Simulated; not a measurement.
# Pd4Pr2, r2SCAN: a self-consistent calculation at fixed positions

Program: an electronic-structure code (development build), plane waves with its own PAW datasets. The cell is a known structure type with other elements put in, then strained and with its atoms displaced. It was generated, and needn't be a real material.

## Input

Lengths are in Å, energies in eV and positions fractional. Keys for the starting density, mixing and convergence are left out.

```yaml
crystal:
  lattice:
    - [-0.037777, 3.696543, 3.792632]
    - [3.743181, -0.071248, 3.826103]
    - [3.696001, 3.682834, -0.024068]
  atoms:
    - { symbol: Pd, position: [0.637699, 0.626066, 0.609547] }
    - { symbol: Pd, position: [0.109553, 0.635406, 0.641296] }
    - { symbol: Pd, position: [0.644671, 0.620348, 0.11099] }
    - { symbol: Pd, position: [0.628197, 0.12599, 0.635166] }
    - { symbol: Pr, position: [0.001517, 0.997429, 0.998396] }
    - { symbol: Pr, position: [0.227032, 0.261317, 0.254209] }
kpoints:
  mp_grid: { grid: [4, 4, 4], shift: [0.5, 0.0, 0.5] }
magnetization:
  spin_polarized: false
scf:
  occupations: { method: fermi_dirac }
  lower_state_search: standard
hamiltonian:
  pseudopotentials: { kind: paw }
  xc: r2scan
basis:
  ecutwfc: 500
```

## Result

- Free energy: -41841.9014 eV per cell, -6973.6502 eV per atom (its zero depends on the PAW datasets)
- Energy extrapolated to zero smearing: -41841.5946 eV per cell
- Valence electrons: 98
- k-points at the start of the run: 32
- Spin: not polarised

Electrons near each atom are the smooth valence density's integral over a sphere (radii in Å: Pd 1.40, Pr 1.40). The spheres may overlap, only waves up to 11 Å⁻¹ are summed, and the values aren't ionic charges.

| Atom | Electrons |
|---|---|
| Pd 1 | 17.59 |
| Pd 2 | 17.61 |
| Pd 3 | 17.61 |
| Pd 4 | 17.56 |
| Pr 5 | 10.55 |
| Pr 6 | 10.56 |

Long-wave Fourier components of the smooth valence density, as its integral over the cell times exp(-iG·r), in electrons:

| h k l | d, Å | Re | Im |
|---|---|---|---|
| 0 1 0 | 4.402 | -12.4 | 12.7 |
| 1 0 0 | 4.350 | -7.60 | 15.4 |
| 0 0 1 | 4.327 | -10.7 | 13.8 |
| 1 1 1 | 4.291 | -14.3 | -10.1 |
| 1 1 0 | 3.821 | -2.52 | -0.42 |
| 0 1 1 | 3.738 | -1.63 | 1.03 |
| 1 0 1 | 3.724 | -0.28 | -0.83 |
| 0 1 -1 | 2.688 | 9.26 | -0.90 |
| 1 2 1 | 2.675 | 9.16 | -0.16 |
| 1 0 -1 | 2.669 | 9.42 | -0.57 |
| 1 -1 0 | 2.669 | 9.10 | -3.06 |
| 2 1 1 | 2.647 | 8.87 | -1.13 |
| 1 1 2 | 2.609 | 8.62 | -5.09 |
| 1 2 0 | 2.310 | 17.1 | 15.2 |

This state isn't known to be the ground state.
